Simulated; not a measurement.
# Cd2F4, a composed functional: a self-consistent calculation at fixed positions

Program: an electronic-structure code (development build), plane waves with its own PAW datasets. The cell is a known structure type with other elements put in, at an estimated volume, with no exact symmetry. It was generated, and needn't be a real material.

## Input

Lengths are in Å, energies in eV and positions fractional. Keys for the starting density, mixing and convergence are left out.

```yaml
crystal:
  lattice:
    - [5.11311947, -0.01589754, -0.01041872]
    - [-0.01589754, 5.08612753, -0.00876069]
    - [-0.00694078, -0.00583677, 3.3913114]
  atoms:
    - { symbol: Cd, position: [0.006508, 0.99593, 0.028506] }
    - { symbol: Cd, position: [0.505595, 0.476122, 0.498492] }
    - { symbol: F, position: [0.307371, 0.299974, 0.04059] }
    - { symbol: F, position: [0.197182, 0.81508, 0.526215] }
    - { symbol: F, position: [0.709839, 0.700076, 0.987469] }
    - { symbol: F, position: [0.7895, 0.187909, 0.490595] }
kpoints:
  mp_grid: { grid: [4, 4, 5], shift: [0.0, 0.5, 0.5] }
magnetization:
  spin_polarized: false
scf:
  occupations: { method: gaussian, width: 0.0189 }
  lower_state_search: "off"
hamiltonian:
  pseudopotentials: { kind: paw }
  xc: { exchange: { rpw86: 0.49, slater: 0.51 }, correlation: lda }
basis:
  ecutwfc: 420
```

## Result

- Free energy: -19706.2840 eV per cell, -3284.3807 eV per atom (its zero depends on the PAW datasets)
- Energy extrapolated to zero smearing: -19706.2840 eV per cell
- Valence electrons: 68
- k-points at the start of the run: 40
- Spin: not polarised

Electrons near each atom are the smooth valence density's integral over a sphere (radii in Å: Cd 1.40, F 0.96). The spheres may overlap, only waves up to 11 Å⁻¹ are summed, and the values aren't ionic charges.

| Atom | Electrons |
|---|---|
| Cd 1 | 18.78 |
| Cd 2 | 18.76 |
| F 3 | 6.73 |
| F 4 | 6.70 |
| F 5 | 6.70 |
| F 6 | 6.72 |

Long-wave Fourier components of the smooth valence density, as its integral over the cell times exp(-iG·r), in electrons:

| h k l | d, Å | Re | Im |
|---|---|---|---|
| 1 0 0 | 5.113 | -0.20 | 0.29 |
| 0 1 0 | 5.086 | 1.25 | -2.10 |
| 1 -1 0 | 3.617 | 32.2 | -4.84 |
| 1 1 0 | 3.595 | 31.7 | 2.37 |
| 0 0 1 | 3.391 | -0.35 | -3.10 |
| 1 0 -1 | 2.832 | 20.1 | 0.76 |
| 0 1 -1 | 2.826 | 20.9 | 4.17 |
| 1 0 1 | 2.821 | 18.8 | -2.44 |
| 0 1 1 | 2.817 | 15.4 | 0.83 |
| 2 0 0 | 2.557 | 7.57 | -1.63 |
| 0 2 0 | 2.543 | 8.44 | 4.26 |
| 1 -1 -1 | 2.474 | 16.5 | 4.60 |
| 1 -1 1 | 2.474 | 17.5 | -2.17 |
| 1 1 -1 | 2.473 | -18.5 | -0.46 |

This state isn't known to be the ground state.
